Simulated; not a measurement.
# Cs2Se6Tm2Zn2, PBE: a self-consistent calculation at fixed positions

Program: an electronic-structure code (development build), plane waves with its own PAW datasets. The cell is a known structure type with other elements put in, then strained and with its atoms displaced. It was generated, and needn't be a real material.

## Input

Lengths are in Å, energies in eV and positions fractional. Keys for the starting density, mixing and convergence are left out.

```yaml
crystal:
  lattice:
    - [4.195434, -0.010562, 0.038232]
    - [2.117886, -8.211865, 0.100652]
    - [-0.1009, 0.112689, -10.407671]
  atoms:
    - { symbol: Cs, position: [0.752754, 0.533117, 0.742821] }
    - { symbol: Cs, position: [0.247642, 0.485138, 0.269319] }
    - { symbol: Se, position: [0.391355, 0.233238, 0.947066] }
    - { symbol: Se, position: [0.599309, 0.773529, 0.431585] }
    - { symbol: Se, position: [0.620642, 0.761919, 0.06705] }
    - { symbol: Se, position: [0.405029, 0.230517, 0.553792] }
    - { symbol: Tm, position: [0.968031, 0.00517, 0.012435] }
    - { symbol: Tm, position: [0.028909, 0.996916, 0.503066] }
    - { symbol: Se, position: [0.023853, 0.876196, 0.75108] }
    - { symbol: Se, position: [0.957538, 0.107737, 0.249443] }
    - { symbol: Zn, position: [0.464106, 0.081857, 0.753176] }
    - { symbol: Zn, position: [0.52313, 0.909684, 0.252993] }
kpoints:
  mp_grid: { grid: [5, 3, 2], shift: [0.5, 0.5, 0.5] }
magnetization:
  spin_polarized: false
scf:
  occupations: { method: fermi_dirac }
  lower_state_search: "off"
hamiltonian:
  pseudopotentials: { kind: paw }
  xc: pbe
basis:
  ecutwfc: 420
```

## Result

- Free energy: -76631.4117 eV per cell, -6385.9510 eV per atom (its zero depends on the PAW datasets)
- Energy extrapolated to zero smearing: -76630.9649 eV per cell
- Valence electrons: 184
- k-points at the start of the run: 15
- Spin: not polarised

Electrons near each atom are the smooth valence density's integral over a sphere (radii in Å: Cs 1.40, Se 1.40, Tm 1.40, Zn 1.40). The spheres may overlap, only waves up to 11 Å⁻¹ are summed, and the values aren't ionic charges.

| Atom | Electrons |
|---|---|
| Cs 1 | 6.68 |
| Cs 2 | 6.68 |
| Se 3 | 15.08 |
| Se 4 | 15.21 |
| Se 5 | 15.10 |
| Se 6 | 15.04 |
| Tm 7 | 20.85 |
| Tm 8 | 20.84 |
| Se 9 | 15.04 |
| Se 10 | 15.15 |
| Zn 11 | 11.31 |
| Zn 12 | 11.63 |

Long-wave Fourier components of the smooth valence density, as its integral over the cell times exp(-iG·r), in electrons:

| h k l | d, Å | Re | Im |
|---|---|---|---|
| 0 0 1 | 10.405 | -1.12 | -3.83 |
| 0 1 0 | 8.205 | 76.8 | 2.21 |
| 0 1 -1 | 6.509 | -11.3 | 0.96 |
| 0 1 1 | 6.379 | 11.3 | -3.19 |
| 0 0 2 | 5.202 | 19.1 | -2.00 |
| 0 1 -2 | 4.435 | 15.1 | -2.46 |
| 0 1 2 | 4.353 | 14.4 | -8.65 |
| 0 2 0 | 4.103 | 7.14 | -0.87 |
| 1 1 0 | 4.069 | 2.31 | 2.30 |
| 1 0 0 | 4.060 | 1.59 | 2.08 |
| 0 2 -1 | 3.844 | 0.31 | -2.45 |
| 1 1 -1 | 3.820 | 22.1 | 7.13 |
| 1 0 -1 | 3.799 | -10.1 | 6.60 |
| 0 2 1 | 3.790 | -2.82 | -4.26 |

This state isn't known to be the ground state.
